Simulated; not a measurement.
# O4Na10S2Ni2, RPBE: a self-consistent calculation at fixed positions

Program: an electronic-structure code (development build), plane waves with its own PAW datasets. The cell is strained, with displaced atoms. It was generated, and needn't be a real material.

## Input

Lengths are in Å, energies in eV and positions fractional. Keys for the starting density, mixing and convergence are left out.

```yaml
crystal:
  lattice:
    - [9.366312, 0.537532, -0.280325]
    - [0.268766, 4.454739, -0.033247]
    - [-0.24905, -0.059076, 8.570865]
  atoms:
    - { symbol: O, position: [0.999897, 0.048884, 0.216344] }
    - { symbol: O, position: [0.517031, 0.013418, 0.226177] }
    - { symbol: O, position: [0.978507, 0.024746, 0.78883] }
    - { symbol: O, position: [0.501494, 0.997655, 0.770616] }
    - { symbol: Na, position: [0.989176, 0.55074, 0.252443] }
    - { symbol: Na, position: [0.514176, 0.479565, 0.267857] }
    - { symbol: Na, position: [0.241536, 0.031409, 0.262198] }
    - { symbol: Na, position: [0.758018, 0.990604, 0.27334] }
    - { symbol: Na, position: [0.995533, 0.509952, 0.740246] }
    - { symbol: Na, position: [0.492482, 0.47306, 0.740421] }
    - { symbol: Na, position: [0.270993, 0.001361, 0.767435] }
    - { symbol: Na, position: [0.75017, 0.013152, 0.753589] }
    - { symbol: S, position: [0.248772, 0.475362, 0.50843] }
    - { symbol: S, position: [0.74775, 0.539871, 0.485559] }
    - { symbol: Na, position: [0.014787, 0.980462, 0.502296] }
    - { symbol: Na, position: [0.49953, 0.996667, 0.493304] }
    - { symbol: Ni, position: [0.012987, 0.030243, 0.010651] }
    - { symbol: Ni, position: [0.499712, 0.001536, 0.997657] }
kpoints:
  mp_grid: { grid: [2, 4, 2], shift: [0.0, 0.5, 0.5] }
magnetization:
  spin_polarized: false
scf:
  occupations: { method: fermi_dirac }
  lower_state_search: "off"
hamiltonian:
  pseudopotentials: { kind: paw }
  xc: rpbe
basis:
  ecutwfc: 420
```

## Result

- Free energy: -30675.8606 eV per cell, -1704.2145 eV per atom (its zero depends on the PAW datasets)
- Energy extrapolated to zero smearing: -30675.6255 eV per cell
- Valence electrons: 162
- k-points at the start of the run: 8
- Spin: not polarised

Electrons near each atom are the smooth valence density's integral over a sphere (radii in Å: O 0.95, Na 1.40, S 1.32, Ni 1.38). The spheres may overlap, only waves up to 11 Å⁻¹ are summed, and the values aren't ionic charges.

| Atom | Electrons |
|---|---|
| O 1 | 5.67 |
| O 2 | 5.61 |
| O 3 | 5.61 |
| O 4 | 5.63 |
| Na 5 | 8.40 |
| Na 6 | 8.46 |
| Na 7 | 8.31 |
| Na 8 | 8.38 |
| Na 9 | 8.38 |
| Na 10 | 8.44 |
| Na 11 | 8.36 |
| Na 12 | 8.39 |
| S 13 | 5.26 |
| S 14 | 5.28 |
| Na 15 | 8.27 |
| Na 16 | 8.35 |
| Ni 17 | 17.92 |
| Ni 18 | 17.52 |

Long-wave Fourier components of the smooth valence density, as its integral over the cell times exp(-iG·r), in electrons:

| h k l | d, Å | Re | Im |
|---|---|---|---|
| 1 0 0 | 9.305 | -0.40 | 0.48 |
| 0 0 1 | 8.559 | 7.78 | -1.28 |
| 1 0 -1 | 6.489 | -0.22 | 1.24 |
| 1 0 1 | 6.126 | 3.24 | -4.65 |
| 2 0 0 | 4.653 | 59.5 | -1.10 |
| 0 1 0 | 4.432 | 59.5 | -5.63 |
| 0 0 2 | 4.280 | -24.9 | 4.58 |
| 1 1 0 | 4.196 | -3.97 | -0.54 |
| 2 0 -1 | 4.191 | 33.0 | 0.06 |
| 2 0 1 | 3.992 | 20.3 | -1.14 |
| 1 0 -2 | 3.976 | 1.96 | -0.01 |
| 0 1 -1 | 3.950 | 27.6 | -4.10 |
| 0 1 1 | 3.921 | 28.3 | -5.61 |
| 1 -1 0 | 3.831 | 2.26 | -2.20 |

This state isn't known to be the ground state.
